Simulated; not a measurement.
# FeZn3, PBE: a self-consistent calculation at fixed positions

Program: an electronic-structure code (development build), plane waves with its own PAW datasets. The cell is a known structure type with other elements put in, then strained and with its atoms displaced. It was generated, and needn't be a real material.

## Input

Lengths are in Å, energies in eV and positions fractional. Keys for the starting density, mixing and convergence are left out.

```yaml
crystal:
  lattice:
    - [3.835766, 0.02308, 0.014693]
    - [0.02308, 3.852429, 0.016335]
    - [0.014693, 0.016335, 3.828901]
  atoms:
    - { symbol: Fe, position: [0.002404, 0.998109, 0.992566] }
    - { symbol: Zn, position: [0.992951, 0.493867, 0.504118] }
    - { symbol: Zn, position: [0.493107, 0.003101, 0.490131] }
    - { symbol: Zn, position: [0.517669, 0.495909, 0.006758] }
kpoints:
  mp_grid: { grid: [5, 5, 5], shift: [0.5, 0.5, 0.0] }
magnetization:
  spin_polarized: false
scf:
  occupations: { method: fermi_dirac }
  lower_state_search: "off"
hamiltonian:
  pseudopotentials: { kind: paw }
  xc: pbe
basis:
  ecutwfc: 420
```

## Result

- Free energy: -14437.1701 eV per cell, -3609.2925 eV per atom (its zero depends on the PAW datasets)
- Energy extrapolated to zero smearing: -14437.1046 eV per cell
- Valence electrons: 52
- k-points at the start of the run: 63
- Spin: not polarised

Electrons near each atom are the smooth valence density's integral over a sphere (radii in Å: Fe 1.40, Zn 1.40). The spheres may overlap, only waves up to 11 Å⁻¹ are summed, and the values aren't ionic charges.

| Atom | Electrons |
|---|---|
| Fe 1 | 15.56 |
| Zn 2 | 11.45 |
| Zn 3 | 11.44 |
| Zn 4 | 11.44 |

Long-wave Fourier components of the smooth valence density, as its integral over the cell times exp(-iG·r), in electrons:

| h k l | d, Å | Re | Im |
|---|---|---|---|
| 0 1 0 | 3.852 | 3.47 | -0.65 |
| 1 0 0 | 3.836 | 3.52 | 0.87 |
| 0 0 1 | 3.829 | 3.45 | -0.14 |
| 1 1 0 | 2.734 | 2.80 | -1.57 |
| 0 1 1 | 2.727 | 2.78 | 0.53 |
| 1 0 1 | 2.720 | 2.83 | 2.26 |
| 0 1 -1 | 2.704 | 2.79 | 0.24 |
| 1 -1 0 | 2.702 | 2.71 | -1.91 |
| 1 0 -1 | 2.700 | 2.78 | -0.82 |
| 1 1 1 | 2.237 | 30.0 | 0.51 |
| 1 1 -1 | 2.213 | 29.8 | -0.27 |
| 1 -1 -1 | 2.208 | 29.7 | -1.10 |
| 1 -1 1 | 2.207 | 29.6 | -0.32 |
| 0 2 0 | 1.926 | 26.5 | 0.74 |

This state isn't known to be the ground state.
